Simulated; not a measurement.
# CaF6Ti, PBE +U: a self-consistent calculation at fixed positions

Program: an electronic-structure code (development build), plane waves with its own PAW datasets. The cell is strained, with displaced atoms. It was generated, and needn't be a real material.

## Input

Lengths are in Å, energies in eV and positions fractional. Keys for the starting density, mixing and convergence are left out.

```yaml
crystal:
  lattice:
    - [2.94777, 1.700306, 4.813635]
    - [-2.950974, 1.703304, 4.814536]
    - [-2.946775, -5.109097, 0.002279]
  atoms:
    - { symbol: Ca, position: [0.00778, 0.493348, 0.505488] }
    - { symbol: F, position: [0.465995, 0.723214, 0.231124] }
    - { symbol: F, position: [0.950017, 0.231558, 0.715054] }
    - { symbol: F, position: [0.958527, 0.231245, 0.235358] }
    - { symbol: F, position: [0.534202, 0.279314, 0.766112] }
    - { symbol: F, position: [0.041628, 0.767344, 0.767829] }
    - { symbol: F, position: [0.035766, 0.77061, 0.274987] }
    - { symbol: Ti, position: [0.010209, 0.995935, 0.006127] }
kpoints:
  mp_grid: { grid: [4, 4, 4], shift: [0.0, 0.5, 0.5] }
magnetization:
  spin_polarized: true
scf:
  occupations: { method: fermi_dirac }
hamiltonian:
  pseudopotentials: { kind: paw }
  xc: pbe
  hubbard:
    projectors: all-electron-ortho-atomic
    sites: [{ species: Ti, l: d, u_eff: 1.02 }]
basis:
  ecutwfc: 420
```

## Result

- Free energy: -9177.3347 eV per cell, -1147.1668 eV per atom (its zero depends on the PAW datasets)
- Energy extrapolated to zero smearing: -9177.3347 eV per cell
- Valence electrons: 64
- k-points at the start of the run: 32
- Spin: collinear, with every site's spin moment under 0.01 μB

Electrons near each atom are the smooth valence density's integral over a sphere (radii in Å: Ca 1.40, F 0.96, Ti 1.40). The spheres may overlap, only waves up to 11 Å⁻¹ are summed, and the values aren't ionic charges.

| Atom | Electrons |
|---|---|
| Ca 1 | 8.58 |
| F 2 | 6.70 |
| F 3 | 6.70 |
| F 4 | 6.70 |
| F 5 | 6.70 |
| F 6 | 6.70 |
| F 7 | 6.70 |
| Ti 8 | 11.42 |

Eigenvalues of the Hubbard occupation matrices (spin up; spin down):

- Ti 8 3d: 0.15 0.16 0.16 0.26 0.26; 0.15 0.16 0.16 0.26 0.26

Long-wave Fourier components of the smooth valence density, as its integral over the cell times exp(-iG·r), in electrons:

| h k l | d, Å | Re | Im |
|---|---|---|---|
| 0 0 1 | 4.819 | 1.94 | -0.14 |
| 0 1 0 | 4.818 | 2.42 | -0.09 |
| 1 1 0 | 4.815 | 16.4 | -0.10 |
| 1 0 -1 | 4.814 | 1.98 | -0.12 |
| 1 0 0 | 4.172 | 27.4 | -0.34 |
| 0 1 1 | 4.171 | 27.1 | 0.31 |
| 1 1 -1 | 4.170 | 27.3 | 0.07 |
| 0 1 -1 | 2.952 | 1.56 | 1.64 |
| 1 1 1 | 2.950 | 2.35 | -0.08 |
| 1 -1 -1 | 2.949 | 1.54 | -0.50 |
| 1 2 0 | 2.949 | 2.60 | -0.43 |
| 1 0 -2 | 2.949 | 1.61 | -0.01 |
| 2 1 -1 | 2.947 | 2.61 | -0.77 |
| 1 0 1 | 2.517 | -2.72 | -0.62 |

This state isn't known to be the ground state.
